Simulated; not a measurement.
# YbGe2Pd2, r2SCAN: a self-consistent calculation at fixed positions

Program: an electronic-structure code (development build), plane waves with its own PAW datasets. The cell is strained, with displaced atoms. It was generated, and needn't be a real material.

## Input

Lengths are in Å, energies in eV and positions fractional. Keys for the starting density, mixing and convergence are left out.

```yaml
crystal:
  lattice:
    - [0.019193, 4.227708, 0.040327]
    - [4.317708, 0.019193, -0.056497]
    - [2.234395, 2.076379, -4.940748]
  atoms:
    - { symbol: Yb, position: [0.00613, 0.00274, 0.012387] }
    - { symbol: Ge, position: [0.403138, 0.376374, 0.25987] }
    - { symbol: Ge, position: [0.609429, 0.604319, 0.770137] }
    - { symbol: Pd, position: [0.760021, 0.284065, 0.489059] }
    - { symbol: Pd, position: [0.226558, 0.718381, 0.547617] }
kpoints:
  mp_grid: { grid: [5, 5, 4], shift: [0.0, 0.5, 0.0] }
magnetization:
  spin_polarized: false
scf:
  occupations: { method: fermi_dirac }
  lower_state_search: standard
hamiltonian:
  pseudopotentials: { kind: paw }
  xc: r2scan
basis:
  ecutwfc: 500
```

## Result

- Free energy: -36386.6682 eV per cell, -7277.3336 eV per atom (its zero depends on the PAW datasets)
- Energy extrapolated to zero smearing: -36386.5921 eV per cell
- Valence electrons: 88
- k-points at the start of the run: 51
- Spin: not polarised

Electrons near each atom are the smooth valence density's integral over a sphere (radii in Å: Yb 1.40, Ge 1.40, Pd 1.40). The spheres may overlap, only waves up to 11 Å⁻¹ are summed, and the values aren't ionic charges.

| Atom | Electrons |
|---|---|
| Yb 1 | 21.97 |
| Ge 2 | 13.35 |
| Ge 3 | 13.38 |
| Pd 4 | 17.60 |
| Pd 5 | 17.58 |

Long-wave Fourier components of the smooth valence density, as its integral over the cell times exp(-iG·r), in electrons:

| h k l | d, Å | Re | Im |
|---|---|---|---|
| 0 0 1 | 4.931 | -8.63 | 1.78 |
| 0 1 1 | 3.993 | 4.27 | -1.36 |
| 0 1 0 | 3.916 | -3.60 | -1.29 |
| 1 0 0 | 3.913 | 4.05 | 0.09 |
| 1 0 1 | 3.858 | 7.01 | -0.48 |
| 1 1 1 | 3.034 | 12.2 | -1.72 |
| 1 -1 0 | 3.006 | 12.4 | -3.46 |
| 0 1 2 | 2.649 | 30.9 | -5.04 |
| 1 0 -1 | 2.619 | 19.4 | 0.22 |
| 1 -1 -1 | 2.604 | 37.0 | 4.23 |
| 1 1 2 | 2.590 | 32.2 | -6.69 |
| 0 1 -1 | 2.582 | 33.6 | 3.45 |
| 1 1 0 | 2.579 | 37.8 | -0.08 |
| 1 0 2 | 2.571 | 22.3 | -4.87 |

This state isn't known to be the ground state.
